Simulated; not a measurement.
# Al2Se4Hg, LDA: a self-consistent calculation at fixed positions

Program: an electronic-structure code (development build), plane waves with its own PAW datasets. The cell is a slab in vacuum. It was generated, and needn't be a real material.

## Input

Lengths are in Å, energies in eV and positions fractional. Keys for the starting density, mixing and convergence are left out.

```yaml
crystal:
  lattice:
    - [6.929179, 0.0, 0.0]
    - [2.283499, 5.136552, 0.0]
    - [0.0, 0.0, 18.09534125]
  atoms:
    - { symbol: Al, position: [0.702646, 0.636821, 0.49728814] }
    - { symbol: Se, position: [0.980767, 0.268182, 0.53007919] }
    - { symbol: Se, position: [0.394685, 0.55615, 0.46269642] }
    - { symbol: Se, position: [0.807667, 0.833758, 0.39551261] }
    - { symbol: Se, position: [0.592858, 0.960237, 0.60448739] }
    - { symbol: Hg, position: [0.097155, 0.947556, 0.43150526] }
    - { symbol: Al, position: [0.290225, 0.357785, 0.56634406] }
kpoints:
  mp_grid: { grid: [3, 4, 1], shift: [0.0, 0.0, 0.0] }
magnetization:
  spin_polarized: false
scf:
  occupations: { method: fermi_dirac }
hamiltonian:
  pseudopotentials: { kind: paw }
  xc: lda
basis:
  ecutwfc: 420
efield:
  axis: 3
  dipole_correction: true
```

## Result

- Free energy: -36081.6933 eV per cell, -5154.5276 eV per atom (its zero depends on the PAW datasets)
- Energy extrapolated to zero smearing: -36081.6732 eV per cell
- Valence electrons: 90
- k-points at the start of the run: 7
- Spin: not polarised

Electrons near each atom are the smooth valence density's integral over a sphere (radii in Å: Al 1.40, Se 1.40, Hg 1.40). The spheres may overlap, only waves up to 11 Å⁻¹ are summed, and the values aren't ionic charges.

| Atom | Electrons |
|---|---|
| Al 1 | 2.27 |
| Se 2 | 15.21 |
| Se 3 | 15.16 |
| Se 4 | 15.05 |
| Se 5 | 14.93 |
| Hg 6 | 18.79 |
| Al 7 | 1.91 |

Long-wave Fourier components of the smooth valence density, as its integral over the cell times exp(-iG·r), in electrons:

| h k l | d, Å | Re | Im |
|---|---|---|---|
| 0 0 1 | 18.095 | -79.2 | -7.84 |
| 0 0 2 | 9.048 | 51.8 | 13.8 |
| 1 0 0 | 6.332 | 9.31 | 4.57 |
| 0 0 3 | 6.032 | -19.2 | -16.7 |
| 1 0 1 | 5.976 | -11.9 | -12.6 |
| 1 0 -1 | 5.976 | -7.03 | 10.1 |
| 1 0 2 | 5.188 | 15.0 | 10.2 |
| 1 0 -2 | 5.188 | 4.13 | -23.3 |
| 1 1 0 | 5.139 | 5.53 | 1.00 |
| 0 1 0 | 5.137 | 19.8 | 11.8 |
| 1 1 1 | 4.944 | -3.21 | -10.8 |
| 1 1 -1 | 4.944 | -13.4 | 14.2 |
| 0 1 1 | 4.941 | -2.96 | -8.28 |
| 0 1 -1 | 4.941 | -26.0 | -8.20 |

This state isn't known to be the ground state.
